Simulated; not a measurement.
# O6CoReSr2, a composed functional: a self-consistent calculation at fixed positions

Program: an electronic-structure code (development build), plane waves with its own PAW datasets. The cell is disordered. It was generated, and needn't be a real material.

## Input

Lengths are in Å, energies in eV and positions fractional. Keys for the starting density, mixing and convergence are left out.

```yaml
crystal:
  lattice:
    - [5.654115, -0.178886, 0.43688]
    - [-0.327398, 5.305047, -0.693239]
    - [0.796783, 0.661177, 4.519381]
  atoms:
    - { symbol: O, position: [0.732364, 0.98376, 0.326367] }
    - { symbol: O, position: [0.577426, 0.779446, 0.136304] }
    - { symbol: O, position: [0.591831, 0.820548, 0.650248] }
    - { symbol: O, position: [0.642118, 0.141442, 0.662921] }
    - { symbol: Co, position: [0.418422, 0.169029, 0.37311] }
    - { symbol: Re, position: [0.782149, 0.52836, 0.3569] }
    - { symbol: Sr, position: [0.287515, 0.477848, 0.937024] }
    - { symbol: Sr, position: [0.984867, 0.944797, 0.800379] }
    - { symbol: O, position: [0.414105, 0.978477, 0.928121] }
    - { symbol: O, position: [0.73276, 0.40193, 0.836845] }
kpoints:
  mp_grid: { grid: [4, 4, 4], shift: [0.5, 0.0, 0.0] }
magnetization:
  spin_polarized: false
scf:
  occupations: { method: fermi_dirac }
  lower_state_search: "off"
hamiltonian:
  pseudopotentials: { kind: paw }
  xc: { exchange: { slater: 0.74, pbe: 0.26 }, correlation: lda }
basis:
  ecutwfc: 420
```

## Result

- Free energy: -26088.7440 eV per cell, -2608.8744 eV per atom (its zero depends on the PAW datasets)
- Energy extrapolated to zero smearing: -26088.5686 eV per cell
- Valence electrons: 88
- k-points at the start of the run: 32
- Spin: not polarised

Electrons near each atom are the smooth valence density's integral over a sphere (radii in Å: O 0.95, Co 1.39, Re 1.40, Sr 1.40). The spheres may overlap, only waves up to 11 Å⁻¹ are summed, and the values aren't ionic charges.

| Atom | Electrons |
|---|---|
| O 1 | 5.53 |
| O 2 | 5.51 |
| O 3 | 5.60 |
| O 4 | 5.56 |
| Co 5 | 16.51 |
| Re 6 | 13.32 |
| Sr 7 | 8.17 |
| Sr 8 | 8.15 |
| O 9 | 5.53 |
| O 10 | 5.49 |

Long-wave Fourier components of the smooth valence density, as its integral over the cell times exp(-iG·r), in electrons:

| h k l | d, Å | Re | Im |
|---|---|---|---|
| 1 0 0 | 5.474 | -23.9 | 15.6 |
| 0 1 0 | 5.330 | 8.04 | -5.48 |
| 0 0 1 | 4.497 | -6.11 | -3.58 |
| 1 -1 0 | 4.039 | -1.66 | -12.1 |
| 1 0 1 | 3.983 | 7.30 | -2.93 |
| 1 1 0 | 3.631 | -17.2 | 2.54 |
| 0 1 1 | 3.489 | -7.15 | 12.1 |
| 0 1 -1 | 3.387 | -1.20 | 5.12 |
| 1 -1 1 | 3.271 | -7.91 | 10.6 |
| 1 0 -1 | 3.122 | 3.69 | -15.2 |
| 1 1 1 | 3.116 | 8.56 | 12.2 |
| 1 -1 -1 | 2.795 | 8.76 | 13.9 |
| 2 0 0 | 2.737 | -3.00 | 6.79 |
| 0 2 0 | 2.665 | 9.38 | -2.63 |

This state isn't known to be the ground state.
